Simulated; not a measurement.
# In4H3Co, PBEsol: a self-consistent calculation at fixed positions

Program: an electronic-structure code (development build), plane waves with its own PAW datasets. The cell is a crystal's, with a point defect. It was generated, and needn't be a real material.

## Input

Lengths are in Å, energies in eV and positions fractional. Keys for the starting density, mixing and convergence are left out.

```yaml
crystal:
  lattice:
    - [-3.285982, 0.000892, 3.294997]
    - [3.297469, -0.005236, 3.306485]
    - [-0.006128, 6.543869, -0.004344]
  atoms:
    - { symbol: In, position: [0.052202, 0.998967, 0.511733] }
    - { symbol: In, position: [0.482281, 0.553094, 0.964673] }
    - { symbol: In, position: [0.95813, 0.519306, 0.748281] }
    - { symbol: In, position: [0.505518, 0.038466, 0.26384] }
    - { symbol: H, position: [0.033907, 0.989719, 0.017399] }
    - { symbol: H, position: [0.508509, 0.502399, 0.490844] }
    - { symbol: Co, position: [0.029982, 0.491832, 0.261333] }
    - { symbol: H, position: [0.495354, 0.996906, 0.746101] }
kpoints:
  mp_grid: { grid: [4, 4, 3], shift: [0.5, 0.5, 0.5] }
magnetization:
  spin_polarized: false
scf:
  occupations: { method: cold, width: 0.0126 }
  lower_state_search: "off"
hamiltonian:
  pseudopotentials: { kind: paw }
  xc: pbesol
total_charge: -1
basis:
  ecutwfc: 420
```

## Result

- Free energy: -27226.5256 eV per cell, -3403.3157 eV per atom (its zero depends on the PAW datasets)
- Energy extrapolated to zero smearing: -27226.5255 eV per cell
- Valence electrons: 73
- k-points at the start of the run: 24
- Spin: not polarised

Electrons near each atom are the smooth valence density's integral over a sphere (radii in Å: In 1.40, H 0.66, Co 1.39). The spheres may overlap, only waves up to 11 Å⁻¹ are summed, and the values aren't ionic charges.

| Atom | Electrons |
|---|---|
| In 1 | 11.59 |
| In 2 | 11.55 |
| In 3 | 11.60 |
| In 4 | 11.48 |
| H 5 | 0.50 |
| H 6 | 0.50 |
| Co 7 | 16.19 |
| H 8 | 0.52 |

Long-wave Fourier components of the smooth valence density, as its integral over the cell times exp(-iG·r), in electrons:

| h k l | d, Å | Re | Im |
|---|---|---|---|
| 0 0 1 | 6.544 | -2.51 | -11.6 |
| 0 1 0 | 4.670 | -13.6 | 1.48 |
| 1 0 0 | 4.653 | 12.9 | -4.36 |
| 0 1 -1 | 3.805 | -10.7 | 7.24 |
| 0 1 1 | 3.797 | -19.9 | -1.08 |
| 1 0 1 | 3.793 | -20.1 | 3.60 |
| 1 0 -1 | 3.792 | -11.7 | 0.10 |
| 1 1 0 | 3.301 | -12.5 | -1.70 |
| 1 -1 0 | 3.292 | -12.5 | -0.97 |
| 0 0 2 | 3.272 | -13.1 | 5.31 |
| 1 1 -1 | 2.949 | -3.67 | -13.0 |
| 1 1 1 | 2.946 | 6.93 | 13.8 |
| 1 -1 1 | 2.943 | 4.84 | 18.9 |
| 1 -1 -1 | 2.938 | -2.60 | -8.27 |

This state isn't known to be the ground state.
